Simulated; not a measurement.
# F6PtRb2, r2SCAN: a self-consistent calculation at fixed positions

Program: an electronic-structure code (development build), plane waves with its own PAW datasets. The cell is a known structure type with other elements put in, then strained and with its atoms displaced. It was generated, and needn't be a real material.

## Input

Lengths are in Å, energies in eV and positions fractional. Keys for the starting density, mixing and convergence are left out.

```yaml
crystal:
  lattice:
    - [6.003925, -0.0445, -0.086241]
    - [-3.040501, 5.019125, 0.079008]
    - [-0.069472, 0.033382, 4.828669]
  atoms:
    - { symbol: F, position: [0.15939, 0.824885, 0.253299] }
    - { symbol: F, position: [0.180542, 0.313264, 0.254783] }
    - { symbol: F, position: [0.745807, 0.88441, 0.241379] }
    - { symbol: F, position: [0.856747, 0.134774, 0.720994] }
    - { symbol: F, position: [0.314458, 0.191655, 0.788822] }
    - { symbol: F, position: [0.888131, 0.701453, 0.786518] }
    - { symbol: Pt, position: [0.920978, 0.912343, 0.01972] }
    - { symbol: Rb, position: [0.367671, 0.658276, 0.755586] }
    - { symbol: Rb, position: [0.673379, 0.377344, 0.247203] }
kpoints:
  mp_grid: { grid: [4, 4, 4], shift: [0.0, 0.5, 0.5] }
magnetization:
  spin_polarized: false
scf:
  occupations: { method: cold, width: 0.2271 }
  lower_state_search: "off"
hamiltonian:
  pseudopotentials: { kind: paw }
  xc: r2scan
basis:
  ecutwfc: 500
```

## Result

- Free energy: -23943.8907 eV per cell, -2660.4323 eV per atom (its zero depends on the PAW datasets)
- Energy extrapolated to zero smearing: -23943.8907 eV per cell
- Valence electrons: 78
- k-points at the start of the run: 32
- Spin: not polarised

Electrons near each atom are the smooth valence density's integral over a sphere (radii in Å: F 0.96, Pt 1.40, Rb 1.40). The spheres may overlap, only waves up to 11 Å⁻¹ are summed, and the values aren't ionic charges.

| Atom | Electrons |
|---|---|
| F 1 | 6.68 |
| F 2 | 6.68 |
| F 3 | 7.46 |
| F 4 | 6.67 |
| F 5 | 6.69 |
| F 6 | 7.04 |
| Pt 7 | 19.78 |
| Rb 8 | 7.49 |
| Rb 9 | 7.50 |

Long-wave Fourier components of the smooth valence density, as its integral over the cell times exp(-iG·r), in electrons:

| h k l | d, Å | Re | Im |
|---|---|---|---|
| 1 -1 0 | 5.179 | 22.4 | -0.71 |
| 1 0 0 | 5.112 | 17.8 | 5.85 |
| 0 1 0 | 4.996 | 13.9 | 7.41 |
| 0 0 1 | 4.827 | 16.3 | -2.12 |
| 1 -1 -1 | 3.588 | 16.5 | -2.92 |
| 1 0 -1 | 3.540 | 8.61 | 7.35 |
| 0 1 1 | 3.495 | 10.6 | 6.57 |
| 1 0 1 | 3.479 | 11.0 | 2.57 |
| 1 -1 1 | 3.476 | 11.2 | -4.33 |
| 0 1 -1 | 3.448 | 8.21 | 8.00 |
| 2 -1 0 | 3.001 | 7.80 | 2.99 |
| 1 -2 0 | 2.931 | 5.59 | 2.32 |
| 1 1 0 | 2.894 | 4.31 | 14.5 |
| 2 -2 0 | 2.589 | -8.44 | 3.17 |

This state isn't known to be the ground state.
